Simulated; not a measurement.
# Th2O2Te2, PBE: a self-consistent calculation at fixed positions

Program: an electronic-structure code (development build), plane waves with its own PAW datasets. The cell is disordered. It was generated, and needn't be a real material.

## Input

Lengths are in Å, energies in eV and positions fractional. Keys for the starting density, mixing and convergence are left out.

```yaml
crystal:
  lattice:
    - [5.739523, -1.031397, -0.003032]
    - [-0.174037, 4.79013, 0.930087]
    - [1.221464, -0.600825, 5.292548]
  atoms:
    - { symbol: Th, position: [0.681234, 0.71195, 0.964132] }
    - { symbol: Th, position: [0.311624, 0.366006, 0.583882] }
    - { symbol: O, position: [0.828145, 0.237336, 0.098676] }
    - { symbol: O, position: [0.539384, 0.916854, 0.468657] }
    - { symbol: Te, position: [0.802067, 0.270074, 0.571523] }
    - { symbol: Te, position: [0.073866, 0.899819, 0.276083] }
kpoints:
  mp_grid: { grid: [3, 4, 4], shift: [0.5, 0.5, 0.0] }
magnetization:
  spin_polarized: false
scf:
  occupations: { method: cold, width: 0.0404 }
  lower_state_search: "off"
hamiltonian:
  pseudopotentials: { kind: paw }
  xc: pbe
basis:
  ecutwfc: 420
```

## Result

- Free energy: -41561.2994 eV per cell, -6926.8832 eV per atom (its zero depends on the PAW datasets)
- Energy extrapolated to zero smearing: -41561.2994 eV per cell
- Valence electrons: 68
- k-points at the start of the run: 24
- Spin: not polarised

Electrons near each atom are the smooth valence density's integral over a sphere (radii in Å: Th 1.40, O 0.95, Te 1.40). The spheres may overlap, only waves up to 11 Å⁻¹ are summed, and the values aren't ionic charges.

| Atom | Electrons |
|---|---|
| Th 1 | 8.44 |
| Th 2 | 8.54 |
| O 3 | 5.45 |
| O 4 | 5.50 |
| Te 5 | 14.30 |
| Te 6 | 14.09 |

Long-wave Fourier components of the smooth valence density, as its integral over the cell times exp(-iG·r), in electrons:

| h k l | d, Å | Re | Im |
|---|---|---|---|
| 1 0 0 | 5.508 | 7.00 | 12.7 |
| 0 0 1 | 5.265 | -14.0 | -5.88 |
| 0 1 0 | 4.738 | 7.14 | -6.18 |
| 1 0 1 | 4.422 | -4.51 | -6.95 |
| 1 -1 0 | 4.093 | -2.33 | 1.53 |
| 0 1 1 | 3.763 | 7.64 | -1.62 |
| 1 0 -1 | 3.391 | 6.62 | 11.7 |
| 1 -1 1 | 3.373 | 0.23 | -4.80 |
| 0 1 -1 | 3.322 | -11.1 | 20.7 |
| 1 1 0 | 3.239 | 13.3 | -4.68 |
| 1 1 1 | 3.108 | -2.31 | -10.9 |
| 1 -1 -1 | 3.106 | 16.5 | 0.94 |
| 2 0 0 | 2.754 | -4.58 | -0.41 |
| 2 0 1 | 2.751 | -8.39 | -11.9 |

This state isn't known to be the ground state.
